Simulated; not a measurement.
# SbF6Na, r2SCAN: a self-consistent calculation at fixed positions

Program: an electronic-structure code (development build), plane waves with its own PAW datasets. The cell is strained, with displaced atoms. It was generated, and needn't be a real material.

## Input

Lengths are in Å, energies in eV and positions fractional. Keys for the starting density, mixing and convergence are left out.

```yaml
crystal:
  lattice:
    - [-0.075992, 4.127385, 4.080752]
    - [4.08157, -0.040297, 4.045057]
    - [4.114861, 4.124982, -0.073589]
  atoms:
    - { symbol: Sb, position: [0.01555, 0.036263, 0.986074] }
    - { symbol: F, position: [0.774857, 0.282676, 0.206257] }
    - { symbol: F, position: [0.204817, 0.809143, 0.206444] }
    - { symbol: F, position: [0.230891, 0.760219, 0.803263] }
    - { symbol: F, position: [0.818052, 0.22015, 0.757384] }
    - { symbol: F, position: [0.203508, 0.237461, 0.791676] }
    - { symbol: F, position: [0.749542, 0.791863, 0.226546] }
    - { symbol: Na, position: [0.542575, 0.54883, 0.413681] }
kpoints:
  mp_grid: { grid: [4, 4, 4], shift: [0.5, 0.0, 0.5] }
magnetization:
  spin_polarized: false
scf:
  occupations: { method: fermi_dirac, width: 0.0135 }
  lower_state_search: "off"
hamiltonian:
  pseudopotentials: { kind: paw }
  xc: r2scan
basis:
  ecutwfc: 500
```

## Result

- Free energy: -12847.1423 eV per cell, -1605.8928 eV per atom (its zero depends on the PAW datasets)
- Energy extrapolated to zero smearing: -12847.1423 eV per cell
- Valence electrons: 66
- k-points at the start of the run: 32
- Spin: not polarised

Electrons near each atom are the smooth valence density's integral over a sphere (radii in Å: Sb 1.40, F 0.96, Na 1.40). The spheres may overlap, only waves up to 11 Å⁻¹ are summed, and the values aren't ionic charges.

| Atom | Electrons |
|---|---|
| Sb 1 | 15.88 |
| F 2 | 6.80 |
| F 3 | 6.92 |
| F 4 | 6.78 |
| F 5 | 6.85 |
| F 6 | 7.04 |
| F 7 | 6.76 |
| Na 8 | 8.84 |

Long-wave Fourier components of the smooth valence density, as its integral over the cell times exp(-iG·r), in electrons:

| h k l | d, Å | Re | Im |
|---|---|---|---|
| 1 0 0 | 4.809 | 12.0 | 0.96 |
| 0 0 1 | 4.806 | 13.2 | -3.06 |
| 0 1 0 | 4.754 | 8.48 | -0.51 |
| 1 1 1 | 4.692 | 8.89 | -2.59 |
| 1 0 1 | 4.146 | 31.6 | 1.99 |
| 0 1 1 | 4.135 | 30.2 | 0.68 |
| 1 1 0 | 4.098 | 28.5 | -11.9 |
| 1 0 -1 | 2.950 | 3.52 | -10.6 |
| 1 -1 0 | 2.943 | 6.07 | 2.50 |
| 0 1 -1 | 2.929 | 2.73 | -6.34 |
| 1 1 2 | 2.913 | 5.16 | 2.82 |
| 2 1 1 | 2.901 | 5.57 | -7.34 |
| 1 2 1 | 2.873 | 3.71 | -3.14 |
| 1 -1 -1 | 2.516 | 4.78 | 2.81 |

This state isn't known to be the ground state.
